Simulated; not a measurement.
# Ba3Cr2O8, LDA +U: a self-consistent calculation at fixed positions

Program: an electronic-structure code (development build), plane waves with its own PAW datasets. The cell is strained, with displaced atoms. It was generated, and needn't be a real material.

## Input

Lengths are in Å, energies in eV and positions fractional. Keys for the starting density, mixing and convergence are left out.

```yaml
crystal:
  lattice:
    - [5.720874, -0.020352, 0.000877]
    - [-2.878062, 4.966323, -0.006304]
    - [-2.865224, 1.65382, 7.114831]
  atoms:
    - { symbol: Ba, position: [0.008736, 0.004229, 0.986133] }
    - { symbol: Ba, position: [0.261203, 0.813396, 0.624365] }
    - { symbol: Ba, position: [0.815514, 0.214595, 0.367621] }
    - { symbol: Cr, position: [0.405894, 0.620838, 0.216693], spin: 3.0 }
    - { symbol: Cr, position: [0.606471, 0.422832, 0.779636], spin: 3.0 }
    - { symbol: O, position: [0.737657, 0.275514, 0.690997] }
    - { symbol: O, position: [0.727866, 0.745608, 0.677747] }
    - { symbol: O, position: [0.219619, 0.241989, 0.700735] }
    - { symbol: O, position: [0.262262, 0.736948, 0.315918] }
    - { symbol: O, position: [0.759662, 0.734281, 0.289832] }
    - { symbol: O, position: [0.286139, 0.243112, 0.30585] }
    - { symbol: O, position: [0.326782, 0.686528, 0.984496] }
    - { symbol: O, position: [0.666957, 0.310319, 0.016157] }
kpoints:
  mp_grid: { grid: [4, 4, 3], shift: [0.5, 0.0, 0.0] }
magnetization:
  spin_polarized: true
scf:
  occupations: { method: gaussian, width: 0.0152 }
hamiltonian:
  pseudopotentials: { kind: paw }
  xc: lda
  hubbard:
    projectors: all-electron-ortho-atomic
    sites: [{ species: Cr, l: d, u_eff: 5.21 }]
basis:
  ecutwfc: 420
```

## Result

- Free energy: -28427.3376 eV per cell, -2186.7183 eV per atom (its zero depends on the PAW datasets)
- Energy extrapolated to zero smearing: -28427.3376 eV per cell
- Valence electrons: 106
- k-points at the start of the run: 24
- Spin: collinear
- Total spin moment of the cell: about 2.0 μB

Electrons near each atom are the smooth valence density's integral over a sphere (radii in Å: Ba 1.40, Cr 1.40, O 0.95). The spheres may overlap, only waves up to 11 Å⁻¹ are summed, and the values aren't ionic charges. The spin moments are the program's own, from other spheres that don't overlap.

| Atom | Electrons | Spin moment, μB |
|---|---|---|
| Ba 1 | 7.37 | 0.00 |
| Ba 2 | 7.39 | 0.00 |
| Ba 3 | 7.39 | 0.00 |
| Cr 4 | 15.62 | 0.90 |
| Cr 5 | 15.78 | 0.84 |
| O 6 | 5.61 | -0.02 |
| O 7 | 5.75 | -0.05 |
| O 8 | 5.59 | -0.03 |
| O 9 | 5.64 | -0.06 |
| O 10 | 5.64 | -0.03 |
| O 11 | 5.57 | -0.06 |
| O 12 | 5.69 | -0.06 |
| O 13 | 5.66 | -0.06 |

Long-wave Fourier components of the smooth valence density, as its integral over the cell times exp(-iG·r), in electrons:

| h k l | d, Å | Re | Im |
|---|---|---|---|
| 0 0 1 | 7.117 | 1.19 | 0.17 |
| 1 -1 -1 | 4.839 | -17.8 | -2.58 |
| 0 1 0 | 4.830 | -14.0 | 1.88 |
| 1 0 0 | 4.811 | -16.9 | -0.15 |
| 1 -1 0 | 4.508 | 6.43 | 0.66 |
| 0 1 1 | 4.491 | 10.3 | -0.52 |
| 1 0 -1 | 4.484 | 9.74 | 0.00 |
| 0 1 -1 | 3.636 | -17.6 | 0.81 |
| 1 -1 -2 | 3.635 | -17.7 | -0.19 |
| 1 0 1 | 3.624 | -16.9 | 0.35 |
| 0 0 2 | 3.559 | -27.1 | -0.60 |
| 1 -1 1 | 3.241 | 19.8 | 1.41 |
| 1 0 -2 | 3.232 | 16.2 | -3.80 |
| 0 1 2 | 3.231 | 20.7 | -1.03 |

This state isn't known to be the ground state.
